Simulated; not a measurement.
# Ge2Cd2Au2, a composed functional: a self-consistent calculation at fixed positions

Program: an electronic-structure code (development build), plane waves with its own PAW datasets. The cell is a known structure type with other elements put in, at an estimated volume. It was generated, and needn't be a real material.

## Input

Lengths are in Å, energies in eV and positions fractional. Keys for the starting density, mixing and convergence are left out.

```yaml
crystal:
  lattice:
    - [4.363937, 0.0, 0.0]
    - [-2.181968, 3.779284, 0.0]
    - [0.0, 0.0, 7.091758]
  atoms:
    - { symbol: Ge, position: [0.3333, 0.6667, 0.2886] }
    - { symbol: Ge, position: [0.6666, 0.3333, 0.7886] }
    - { symbol: Cd, position: [0.0, 0.0, 0.9941] }
    - { symbol: Cd, position: [0.0, 0.0, 0.4941] }
    - { symbol: Au, position: [0.3333, 0.6667, 0.7] }
    - { symbol: Au, position: [0.6666, 0.3333, 0.2] }
kpoints:
  mp_grid: { grid: [5, 5, 3], shift: [0.0, 0.0, 0.0] }
magnetization:
  spin_polarized: false
scf:
  occupations: { method: gaussian, width: 0.202 }
  lower_state_search: "off"
hamiltonian:
  pseudopotentials: { kind: paw }
  xc: { exchange: r2scan, correlation: pbe }
basis:
  ecutwfc: 500
```

## Result

- Free energy: -51463.1374 eV per cell, -8577.1896 eV per atom (its zero depends on the PAW datasets)
- Energy extrapolated to zero smearing: -51463.1056 eV per cell
- Valence electrons: 106
- k-points at the start of the run: 24
- Spin: not polarised

Electrons near each atom are the smooth valence density's integral over a sphere (radii in Å: Ge 1.40, Cd 1.40, Au 1.40). The spheres may overlap, only waves up to 11 Å⁻¹ are summed, and the values aren't ionic charges.

| Atom | Electrons |
|---|---|
| Ge 1 | 12.98 |
| Ge 2 | 12.98 |
| Cd 3 | 18.68 |
| Cd 4 | 18.68 |
| Au 5 | 17.95 |
| Au 6 | 17.95 |

Long-wave Fourier components of the smooth valence density, as its integral over the cell times exp(-iG·r), in electrons:

| h k l | d, Å | Re | Im |
|---|---|---|---|
| 0 1 0 | 3.779 | 5.90 | 0.00 |
| 1 0 0 | 3.779 | 5.88 | -0.01 |
| 1 -1 0 | 3.779 | 5.88 | -0.01 |
| 0 0 2 | 3.546 | -10.6 | -3.67 |
| 0 1 1 | 3.335 | -3.87 | -11.1 |
| 0 1 -1 | 3.335 | 3.87 | -11.1 |
| 1 0 1 | 3.335 | 3.87 | 11.1 |
| 1 0 -1 | 3.335 | -3.88 | 11.1 |
| 1 -1 1 | 3.335 | -3.87 | -11.1 |
| 1 -1 -1 | 3.335 | 3.88 | -11.1 |
| 0 1 2 | 2.586 | 39.9 | 3.61 |
| 0 1 -2 | 2.586 | 39.9 | -3.61 |
| 1 0 2 | 2.586 | 39.9 | 3.61 |
| 1 0 -2 | 2.586 | 39.9 | -3.60 |

This state isn't known to be the ground state.
